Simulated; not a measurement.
# Cl2N2Ti2, HSE06: a self-consistent calculation at fixed positions

Program: an electronic-structure code (development build), plane waves with its own PAW datasets. The cell is strained, with displaced atoms. It was generated, and needn't be a real material.

## Input

Lengths are in Å, energies in eV and positions fractional. Keys for the starting density, mixing and convergence are left out.

```yaml
crystal:
  lattice:
    - [3.961828, 0.002639, 0.009902]
    - [0.002184, 3.273709, 0.009465]
    - [0.019626, 0.022669, 7.859797]
  atoms:
    - { symbol: Cl, position: [0.000894, 0.013562, 0.298244] }
    - { symbol: Cl, position: [0.488046, 0.510508, 0.679379] }
    - { symbol: "N", position: [0.05731, 0.995257, 0.959481] }
    - { symbol: "N", position: [0.497838, 0.449212, 0.052214] }
    - { symbol: Ti, position: [0.004576, 0.452242, 0.088413], spin: 1.0 }
    - { symbol: Ti, position: [0.532313, 0.982938, 0.91019], spin: 1.0 }
kpoints:
  mp_grid: { grid: [3, 3, 1], shift: [0, 0, 0] }
magnetization:
  spin_polarized: true
scf:
  occupations: { method: fermi_dirac }
hamiltonian:
  pseudopotentials: { kind: paw }
  xc: hse06
basis:
  ecutwfc: 420
```

## Result

The hybrid ran on the mesh above. Its free energy and density were then corrected to a 5×6×3 mesh, by adding the change that a PBE run showed between the two meshes.

- Free energy: -7935.0977 eV per cell, -1322.5163 eV per atom (its zero depends on the PAW datasets)
- Valence electrons: 48
- k-points at the start of the run: 5
- Spin: collinear, with every site's spin moment under 0.01 μB

Electrons near each atom are the smooth valence density's integral over a sphere (radii in Å: Cl 1.28, N 1.02, Ti 1.40). The spheres may overlap, only waves up to 11 Å⁻¹ are summed, and the values aren't ionic charges.

| Atom | Electrons |
|---|---|
| Cl 1 | 6.37 |
| Cl 2 | 6.27 |
| N 3 | 5.16 |
| N 4 | 5.09 |
| Ti 5 | 12.04 |
| Ti 6 | 11.65 |

Long-wave Fourier components of the smooth valence density, as its integral over the cell times exp(-iG·r), in electrons:

| h k l | d, Å | Re | Im |
|---|---|---|---|
| 0 0 1 | 7.860 | 22.9 | -0.58 |
| 1 0 0 | 3.962 | -0.06 | -0.42 |
| 0 0 2 | 3.930 | 7.49 | -1.46 |
| 1 0 1 | 3.545 | 0.22 | -14.2 |
| 1 0 -1 | 3.531 | 0.94 | 14.0 |
| 0 1 0 | 3.274 | 0.46 | -2.64 |
| 0 1 1 | 3.028 | -1.56 | 0.56 |
| 0 1 -1 | 3.016 | 3.36 | -4.85 |
| 1 0 2 | 2.797 | -1.34 | -4.79 |
| 1 0 -2 | 2.783 | 0.66 | 4.10 |
| 0 0 3 | 2.620 | 7.57 | 0.59 |
| 1 1 0 | 2.525 | -1.17 | -1.35 |
| 0 1 2 | 2.522 | -2.70 | 16.2 |
| 1 -1 0 | 2.522 | -0.88 | 2.44 |

This state isn't known to be the ground state. A hybrid can settle in a wrong state on a partly filled d or f shell, so these values are doubtful.
